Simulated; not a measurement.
# Mg6Ga8Cl2, a composed functional: a self-consistent calculation at fixed positions

Program: an electronic-structure code (development build), plane waves with its own PAW datasets. The cell is a known structure type with other elements put in, at an estimated volume. It was generated, and needn't be a real material.

## Input

Lengths are in Å, energies in eV and positions fractional. Keys for the starting density, mixing and convergence are left out.

```yaml
crystal:
  lattice:
    - [-3.671894, 3.671894, 5.082615]
    - [3.671894, -3.671894, 5.082615]
    - [3.671894, 3.671894, -5.082615]
  atoms:
    - { symbol: Mg, position: [0.25, 0.25, 0.0] }
    - { symbol: Mg, position: [0.75, 0.75, 0.0] }
    - { symbol: Mg, position: [0.66085, 0.83915, 0.5] }
    - { symbol: Mg, position: [0.83915, 0.33915, 0.1783] }
    - { symbol: Mg, position: [0.33915, 0.16085, 0.5] }
    - { symbol: Mg, position: [0.16085, 0.66085, 0.8217] }
    - { symbol: Ga, position: [0.34153, 0.55477, 0.5] }
    - { symbol: Ga, position: [0.55477, 0.05477, 0.21324] }
    - { symbol: Ga, position: [0.05477, 0.84153, 0.5] }
    - { symbol: Ga, position: [0.84153, 0.34153, 0.78676] }
    - { symbol: Ga, position: [0.15847, 0.65847, 0.21324] }
    - { symbol: Ga, position: [0.94523, 0.15847, 0.5] }
    - { symbol: Ga, position: [0.44523, 0.94523, 0.78676] }
    - { symbol: Ga, position: [0.65847, 0.44523, 0.5] }
    - { symbol: Cl, position: [0.0, 0.0, 0.0] }
    - { symbol: Cl, position: [0.5, 0.5, 0.0] }
kpoints:
  mp_grid: { grid: [3, 3, 4], shift: [0.5, 0.5, 0.5] }
magnetization:
  spin_polarized: false
scf:
  occupations: { method: cold, width: 0.0114 }
  lower_state_search: "off"
hamiltonian:
  pseudopotentials: { kind: paw }
  xc: { exchange: pbe, correlation: pbe }
basis:
  ecutwfc: 420
```

## Result

- Free energy: -43968.2846 eV per cell, -2748.0178 eV per atom (its zero depends on the PAW datasets)
- Energy extrapolated to zero smearing: -43968.2846 eV per cell
- Valence electrons: 178
- k-points at the start of the run: 12
- Spin: not polarised

Electrons near each atom are the smooth valence density's integral over a sphere (radii in Å: Mg 1.40, Ga 1.40, Cl 1.28). The spheres may overlap, only waves up to 11 Å⁻¹ are summed, and the values aren't ionic charges.

| Atom | Electrons |
|---|---|
| Mg 1 | 9.00 |
| Mg 2 | 9.00 |
| Mg 3 | 8.86 |
| Mg 4 | 8.86 |
| Mg 5 | 8.86 |
| Mg 6 | 8.86 |
| Ga 7 | 12.33 |
| Ga 8 | 12.33 |
| Ga 9 | 12.33 |
| Ga 10 | 12.34 |
| Ga 11 | 12.34 |
| Ga 12 | 12.33 |
| Ga 13 | 12.33 |
| Ga 14 | 12.33 |
| Cl 15 | 6.33 |
| Cl 16 | 6.33 |

Long-wave Fourier components of the smooth valence density, as its integral over the cell times exp(-iG·r), in electrons:

| h k l | d, Å | Re | Im |
|---|---|---|---|
| 1 -1 0 | 5.193 | -16.4 | 0.00 |
| 0 0 1 | 5.193 | -16.4 | 0.00 |
| 1 1 -1 | 5.083 | -43.5 | 0.00 |
| 1 -1 1 | 3.672 | -7.81 | 0.00 |
| 1 -1 -1 | 3.672 | -7.81 | 0.00 |
| 1 1 -2 | 3.632 | 9.20 | 0.00 |
| 2 0 -1 | 3.632 | 9.24 | 0.00 |
| 0 2 -1 | 3.632 | 9.24 | 0.00 |
| 1 1 0 | 3.632 | 9.21 | 0.00 |
| 0 1 1 | 3.125 | -3.61 | 0.00 |
| 0 1 -2 | 3.125 | 3.64 | 0.00 |
| 1 0 1 | 3.125 | 3.61 | 0.00 |
| 1 0 -2 | 3.125 | -3.64 | 0.00 |
| 1 -2 0 | 3.125 | 3.61 | 0.00 |

This state isn't known to be the ground state.
